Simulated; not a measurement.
# Ir2Tm2Ni6Mo2, r2SCAN: a self-consistent calculation at fixed positions

Program: an electronic-structure code (development build), plane waves with its own PAW datasets. The cell is a stack of two films. It was generated, and needn't be a real material.

## Input

Lengths are in Å, energies in eV and positions fractional. Keys for the starting density, mixing and convergence are left out.

```yaml
crystal:
  lattice:
    - [4.864306, -1.8e-05, -0.003386]
    - [1.4e-05, -3.89568, 0.004694]
    - [-0.006809, -0.011864, 9.867065]
  atoms:
    - { symbol: Ir, position: [0.924102, 0.783513, 0.103468] }
    - { symbol: Ir, position: [0.456664, 0.814915, 0.295075] }
    - { symbol: Tm, position: [0.438169, 0.314634, 0.096288] }
    - { symbol: Tm, position: [0.919333, 0.327016, 0.303204] }
    - { symbol: Ni, position: [0.145404, 0.492796, 0.798975] }
    - { symbol: Ni, position: [0.630625, 0.47332, 0.810709] }
    - { symbol: Ni, position: [0.642303, 0.189973, 0.559677] }
    - { symbol: Ni, position: [0.132025, 0.174043, 0.563898] }
    - { symbol: Ni, position: [0.890734, 0.67783, 0.558374] }
    - { symbol: Ni, position: [0.38697, 0.989449, 0.810263] }
    - { symbol: Mo, position: [0.904396, 0.987741, 0.804301] }
    - { symbol: Mo, position: [0.385247, 0.684962, 0.567357] }
kpoints:
  mp_grid: { grid: [4, 5, 2], shift: [0.0, 0.5, 0.0] }
magnetization:
  spin_polarized: false
scf:
  occupations: { method: methfessel_paxton, width: 0.1162 }
  lower_state_search: "off"
hamiltonian:
  pseudopotentials: { kind: paw }
  xc: r2scan
basis:
  ecutwfc: 500
```

## Result

- Free energy: -94744.3073 eV per cell, -7895.3589 eV per atom (its zero depends on the PAW datasets)
- Energy extrapolated to zero smearing: -94744.2995 eV per cell
- Valence electrons: 216
- k-points at the start of the run: 22
- Spin: not polarised

Electrons near each atom are the smooth valence density's integral over a sphere (radii in Å: Ir 1.40, Tm 1.40, Ni 1.38, Mo 1.40). The spheres may overlap, only waves up to 11 Å⁻¹ are summed, and the values aren't ionic charges.

| Atom | Electrons |
|---|---|
| Ir 1 | 15.86 |
| Ir 2 | 15.91 |
| Tm 3 | 20.95 |
| Tm 4 | 21.00 |
| Ni 5 | 18.40 |
| Ni 6 | 18.21 |
| Ni 7 | 18.27 |
| Ni 8 | 18.38 |
| Ni 9 | 18.24 |
| Ni 10 | 18.26 |
| Mo 11 | 12.93 |
| Mo 12 | 13.02 |

Long-wave Fourier components of the smooth valence density, as its integral over the cell times exp(-iG·r), in electrons:

| h k l | d, Å | Re | Im |
|---|---|---|---|
| 0 0 1 | 9.867 | -18.8 | 27.9 |
| 0 0 2 | 4.934 | -19.3 | -15.2 |
| 1 0 0 | 4.864 | -1.31 | 3.10 |
| 1 0 -1 | 4.365 | -23.5 | -5.47 |
| 1 0 1 | 4.361 | -4.96 | -10.7 |
| 0 1 0 | 3.896 | -11.3 | -15.6 |
| 0 1 1 | 3.627 | -8.75 | 3.49 |
| 0 1 -1 | 3.620 | -2.76 | 1.29 |
| 1 0 -2 | 3.466 | 1.09 | 3.63 |
| 1 0 2 | 3.461 | 1.21 | 3.94 |
| 0 0 3 | 3.289 | -50.5 | 11.9 |
| 0 1 2 | 3.061 | 4.05 | -5.49 |
| 0 1 -2 | 3.054 | 10.6 | 0.97 |
| 1 1 0 | 3.041 | -8.48 | -1.44 |

This state isn't known to be the ground state.
